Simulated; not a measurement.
# Cl2Ag5S3P, a composed functional: a self-consistent calculation at fixed positions

Program: an electronic-structure code (development build), plane waves with its own PAW datasets. The cell is a crystal's, with a point defect. It was generated, and needn't be a real material.

## Input

Lengths are in Å, energies in eV and positions fractional. Keys for the starting density, mixing and convergence are left out.

```yaml
crystal:
  lattice:
    - [-7.440712, -0.02288, 0.159045]
    - [-0.134337, -0.005941, 6.442112]
    - [-0.049963, 5.641298, 3.215766]
  atoms:
    - { symbol: Cl, position: [0.475419, 0.280034, 0.681537] }
    - { symbol: Cl, position: [0.502998, 0.950379, 0.370964] }
    - { symbol: Ag, position: [0.786889, 0.651615, 0.428405] }
    - { symbol: Ag, position: [0.20865, 0.058165, 0.586134] }
    - { symbol: Ag, position: [0.226303, 0.598937, 0.401014] }
    - { symbol: Ag, position: [0.759501, 0.084018, 0.604846] }
    - { symbol: S, position: [0.98531, 0.113946, 0.287367] }
    - { symbol: S, position: [0.991422, 0.413586, 0.698544] }
    - { symbol: Ag, position: [0.50462, 0.411346, 0.990638] }
    - { symbol: S, position: [0.211407, 0.676956, 0.996848] }
    - { symbol: P, position: [0.99686, 0.387201, 0.067216] }
kpoints:
  mp_grid: { grid: [3, 3, 3], shift: [0.0, 0.0, 0.0] }
magnetization:
  spin_polarized: false
scf:
  occupations: { method: gaussian, width: 0.0164 }
  lower_state_search: "off"
hamiltonian:
  pseudopotentials: { kind: paw }
  xc: { exchange: b88, correlation: lyp }
total_charge: -1
basis:
  ecutwfc: 420
```

## Result

- Free energy: -43667.0638 eV per cell, -3969.7331 eV per atom (its zero depends on the PAW datasets)
- Energy extrapolated to zero smearing: -43667.0626 eV per cell
- Valence electrons: 133
- k-points at the start of the run: 14
- Spin: not polarised

Electrons near each atom are the smooth valence density's integral over a sphere (radii in Å: Cl 1.28, Ag 1.40, S 1.32, P 1.39). The spheres may overlap, only waves up to 11 Å⁻¹ are summed, and the values aren't ionic charges.

| Atom | Electrons |
|---|---|
| Cl 1 | 6.26 |
| Cl 2 | 6.20 |
| Ag 3 | 18.09 |
| Ag 4 | 18.01 |
| Ag 5 | 18.09 |
| Ag 6 | 17.95 |
| S 7 | 6.12 |
| S 8 | 5.51 |
| Ag 9 | 17.90 |
| S 10 | 5.34 |
| P 11 | 5.60 |

Long-wave Fourier components of the smooth valence density, as its integral over the cell times exp(-iG·r), in electrons:

| h k l | d, Å | Re | Im |
|---|---|---|---|
| 1 0 0 | 7.436 | -1.88 | -4.32 |
| 0 0 1 | 5.644 | -40.2 | 2.42 |
| 0 1 0 | 5.596 | -8.46 | -7.38 |
| 0 1 1 | 5.588 | -1.69 | 4.53 |
| 1 1 0 | 4.559 | 9.17 | 12.8 |
| 1 1 1 | 4.541 | 18.3 | 11.4 |
| 1 0 -1 | 4.509 | -14.5 | -0.61 |
| 1 0 1 | 4.483 | -20.7 | -7.34 |
| 1 -1 -1 | 4.397 | -0.10 | -7.94 |
| 1 -1 0 | 4.388 | 3.99 | -3.31 |
| 2 0 0 | 3.718 | -23.8 | -3.22 |
| 0 1 -1 | 3.251 | -39.6 | -25.6 |
| 0 1 2 | 3.246 | -43.9 | -26.2 |
| 0 2 1 | 3.219 | -15.9 | 51.2 |

This state isn't known to be the ground state.
